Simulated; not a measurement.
# BaTiO3, B3LYP: a self-consistent calculation at fixed positions

Program: an electronic-structure code (development build), plane waves with its own PAW datasets. The cell is strained, with displaced atoms. It was generated, and needn't be a real material.

## Input

Lengths are in Å, energies in eV and positions fractional. Keys for the starting density, mixing and convergence are left out.

```yaml
crystal:
  lattice:
    - [-4.125365, -0.024448, 0.029446]
    - [-0.038462, -2.905809, 2.925992]
    - [-0.003632, 2.896568, 2.916783]
  atoms:
    - { symbol: Ba, position: [0.976172, 0.015383, 0.956153] }
    - { symbol: Ti, position: [0.542663, 0.522977, 0.476988], spin: 1.0 }
    - { symbol: O, position: [0.012038, 0.459458, 0.471847] }
    - { symbol: O, position: [0.498398, 0.005133, 0.473856] }
    - { symbol: O, position: [0.474976, 0.533885, 0.006304] }
kpoints:
  mp_grid: { grid: [3, 3, 3], shift: [0, 0, 0] }
magnetization:
  spin_polarized: true
scf:
  occupations: { method: fermi_dirac, width: 0.0378 }
hamiltonian:
  pseudopotentials: { kind: paw }
  xc: b3lyp
basis:
  ecutwfc: 420
```

## Result

The hybrid ran on the mesh above. Its free energy and density were then corrected to a 5×5×5 mesh, by adding the change that a BLYP run showed between the two meshes.

- Free energy: -10186.8482 eV per cell, -2037.3696 eV per atom (its zero depends on the PAW datasets)
- Valence electrons: 40
- k-points at the start of the run: 14
- Spin: collinear, with every site's spin moment under 0.01 μB

Electrons near each atom are the smooth valence density's integral over a sphere (radii in Å: Ba 1.40, Ti 1.40, O 0.95). The spheres may overlap, only waves up to 11 Å⁻¹ are summed, and the values aren't ionic charges.

| Atom | Electrons |
|---|---|
| Ba 1 | 7.39 |
| Ti 2 | 11.27 |
| O 3 | 5.70 |
| O 4 | 5.70 |
| O 5 | 5.70 |

Long-wave Fourier components of the smooth valence density, as its integral over the cell times exp(-iG·r), in electrons:

| h k l | d, Å | Re | Im |
|---|---|---|---|
| 1 0 0 | 4.125 | -8.23 | 1.84 |
| 0 1 0 | 4.123 | -8.15 | 0.35 |
| 0 0 1 | 4.111 | -8.48 | -1.81 |
| 1 1 0 | 2.943 | 5.25 | -3.62 |
| 0 1 1 | 2.921 | 5.42 | 3.00 |
| 1 0 1 | 2.914 | 5.33 | 0.28 |
| 1 0 -1 | 2.909 | 5.23 | -3.67 |
| 0 1 -1 | 2.901 | 5.27 | -1.18 |
| 1 -1 0 | 2.889 | 5.40 | 2.79 |
| 1 1 1 | 2.400 | 7.42 | 3.72 |
| 1 1 -1 | 2.386 | 8.31 | 1.93 |
| 1 -1 -1 | 2.368 | 6.86 | 0.71 |
| 1 -1 1 | 2.360 | 6.83 | 2.23 |
| 2 0 0 | 2.062 | 14.6 | -1.61 |

This state isn't known to be the ground state. A hybrid can settle in a wrong state on a partly filled d or f shell, so these values are doubtful.
